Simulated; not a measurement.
# Pd2HTm, PBE +U: a self-consistent calculation at fixed positions

Program: an electronic-structure code (development build), plane waves with its own PAW datasets. The cell is a known structure type with other elements put in, then strained and with its atoms displaced. It was generated, and needn't be a real material.

## Input

Lengths are in Å, energies in eV and positions fractional. Keys for the starting density, mixing and convergence are left out.

```yaml
crystal:
  lattice:
    - [-0.012487, 2.955361, 2.971729]
    - [2.947342, 0.012381, 2.94686]
    - [2.950824, 2.933975, 0.008899]
  atoms:
    - { symbol: Pd, position: [0.259207, 0.300197, 0.202934], spin: 1.0 }
    - { symbol: Pd, position: [0.788279, 0.738601, 0.745983], spin: 1.0 }
    - { symbol: H, position: [0.920917, 0.057301, 0.054672] }
    - { symbol: Tm, position: [0.4376, 0.455372, 0.54765], spin: 2.0 }
kpoints:
  mp_grid: { grid: [5, 5, 5], shift: [0.5, 0.0, 0.5] }
magnetization:
  spin_polarized: true
scf:
  occupations: { method: cold, width: 0.023 }
hamiltonian:
  pseudopotentials: { kind: paw }
  xc: pbe
  hubbard:
    projectors: all-electron-ortho-atomic
    sites: [{ species: Tm, l: f, u_eff: 2.49 }]
basis:
  ecutwfc: 420
```

## Result

- Free energy: -26869.7827 eV per cell, -6717.4457 eV per atom (its zero depends on the PAW datasets)
- Energy extrapolated to zero smearing: -26869.7827 eV per cell
- Valence electrons: 60
- k-points at the start of the run: 63
- Spin: collinear
- Total spin moment of the cell: about 1.4 μB

Electrons near each atom are the smooth valence density's integral over a sphere (radii in Å: Pd 1.40, H 0.66, Tm 1.40). The spheres may overlap, only waves up to 11 Å⁻¹ are summed, and the values aren't ionic charges. The spin moments are the program's own, from other spheres that don't overlap.

| Atom | Electrons | Spin moment, μB |
|---|---|---|
| Pd 1 | 17.74 | 0.01 |
| Pd 2 | 17.71 | 0.01 |
| H 3 | 0.52 | -0.01 |
| Tm 4 | 22.00 | 1.41 |

Eigenvalues of the Hubbard occupation matrices (spin up; spin down):

- Tm 4 4f: 0.99 0.99 1.00 1.00 1.00 1.00 1.00; 0.03 0.59 0.99 0.99 0.99 0.99 0.99

Long-wave Fourier components of the smooth valence density, as its integral over the cell times exp(-iG·r), in electrons:

| h k l | d, Å | Re | Im |
|---|---|---|---|
| 1 0 0 | 3.428 | -12.7 | -6.51 |
| 1 1 1 | 3.409 | -15.9 | -6.22 |
| 0 0 1 | 3.395 | -12.1 | 5.31 |
| 0 1 0 | 3.390 | -20.4 | -4.32 |
| 0 1 1 | 2.955 | -6.87 | -1.61 |
| 1 1 0 | 2.955 | -9.17 | 16.0 |
| 1 0 1 | 2.938 | -6.19 | 1.30 |
| 2 1 1 | 2.095 | 24.4 | 4.42 |
| 1 0 -1 | 2.095 | 24.7 | 3.12 |
| 1 -1 0 | 2.087 | 27.4 | 1.21 |
| 1 2 1 | 2.084 | 25.1 | 3.52 |
| 1 1 2 | 2.081 | 27.8 | 1.46 |
| 0 1 -1 | 2.072 | 24.6 | 2.41 |
| 2 1 0 | 1.790 | -4.59 | -8.86 |

This state isn't known to be the ground state. An open f shell has many self-consistent states, and a run often ends in a higher one.
